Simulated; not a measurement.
# Pt4Dy4Sn4, a composed functional +U: a self-consistent calculation at fixed positions

Program: an electronic-structure code (development build), plane waves with its own PAW datasets. The cell is a known structure type with other elements put in, then strained and with its atoms displaced. It was generated, and needn't be a real material.

## Input

Lengths are in Å, energies in eV and positions fractional. Keys for the starting density, mixing and convergence are left out.

```yaml
crystal:
  lattice:
    - [7.292631, -0.007232, 0.149711]
    - [-0.004526, 4.569882, 0.182354]
    - [0.161043, 0.313472, 7.687064]
  atoms:
    - { symbol: Pt, position: [0.209456, 0.242267, 0.109116] }
    - { symbol: Pt, position: [0.276175, 0.756343, 0.58815] }
    - { symbol: Pt, position: [0.704941, 0.234438, 0.402066] }
    - { symbol: Pt, position: [0.768798, 0.705947, 0.891964] }
    - { symbol: Dy, position: [0.047955, 0.215974, 0.700872] }
    - { symbol: Dy, position: [0.488248, 0.756798, 0.222321] }
    - { symbol: Dy, position: [0.526064, 0.21104, 0.78749] }
    - { symbol: Dy, position: [0.998382, 0.764681, 0.311743] }
    - { symbol: Sn, position: [0.279342, 0.294545, 0.433667] }
    - { symbol: Sn, position: [0.222526, 0.70845, 0.922669] }
    - { symbol: Sn, position: [0.793631, 0.293127, 0.092197] }
    - { symbol: Sn, position: [0.721412, 0.704219, 0.594312] }
kpoints:
  mp_grid: { grid: [3, 4, 3], shift: [0.5, 0.0, 0.0] }
magnetization:
  spin_polarized: false
scf:
  occupations: { method: gaussian, width: 0.2953 }
hamiltonian:
  pseudopotentials: { kind: paw }
  xc: { exchange: r2scan, correlation: pbesol }
  hubbard:
    projectors: all-electron-ortho-atomic
    sites: [{ species: Dy, l: f, u: 4.91, j: 0.81 }]
basis:
  ecutwfc: 500
```

## Result

- Free energy: -116895.6881 eV per cell, -9741.3073 eV per atom (its zero depends on the PAW datasets)
- Energy extrapolated to zero smearing: -116895.3375 eV per cell
- Valence electrons: 208
- k-points at the start of the run: 19
- Spin: not polarised

Electrons near each atom are the smooth valence density's integral over a sphere (radii in Å: Pt 1.40, Dy 1.40, Sn 1.40). The spheres may overlap, only waves up to 11 Å⁻¹ are summed, and the values aren't ionic charges.

| Atom | Electrons |
|---|---|
| Pt 1 | 17.18 |
| Pt 2 | 17.30 |
| Pt 3 | 17.20 |
| Pt 4 | 17.38 |
| Dy 5 | 17.93 |
| Dy 6 | 17.80 |
| Dy 7 | 17.83 |
| Dy 8 | 17.84 |
| Sn 9 | 12.76 |
| Sn 10 | 12.55 |
| Sn 11 | 12.67 |
| Sn 12 | 12.72 |

Eigenvalues of the Hubbard occupation matrices (for one spin):

- Dy 5 4f: 0.01 0.01 0.66 1.00 1.00 1.00 1.00
- Dy 6 4f: 0.01 0.01 0.66 1.00 1.00 1.00 1.00
- Dy 7 4f: 0.01 0.01 0.67 1.00 1.00 1.00 1.00
- Dy 8 4f: 0.01 0.01 0.66 1.00 1.00 1.00 1.00

Long-wave Fourier components of the smooth valence density, as its integral over the cell times exp(-iG·r), in electrons:

| h k l | d, Å | Re | Im |
|---|---|---|---|
| 0 0 1 | 7.663 | -7.26 | 0.24 |
| 1 0 0 | 7.288 | -0.71 | -3.86 |
| 1 0 1 | 5.394 | -1.01 | 2.18 |
| 1 0 -1 | 5.175 | 1.01 | 4.34 |
| 0 1 0 | 4.559 | -3.63 | 0.26 |
| 0 1 1 | 4.064 | 1.55 | -0.29 |
| 1 -1 0 | 3.873 | 0.27 | -3.14 |
| 1 1 0 | 3.857 | -1.50 | -4.84 |
| 0 0 2 | 3.832 | -13.7 | 1.34 |
| 0 1 -1 | 3.786 | -9.65 | -2.64 |
| 2 0 0 | 3.644 | -27.8 | -14.5 |
| 1 1 1 | 3.577 | -8.99 | -13.2 |
| 1 -1 -1 | 3.523 | -2.11 | -3.12 |
| 1 0 2 | 3.451 | -15.5 | -6.55 |

This state isn't known to be the ground state.
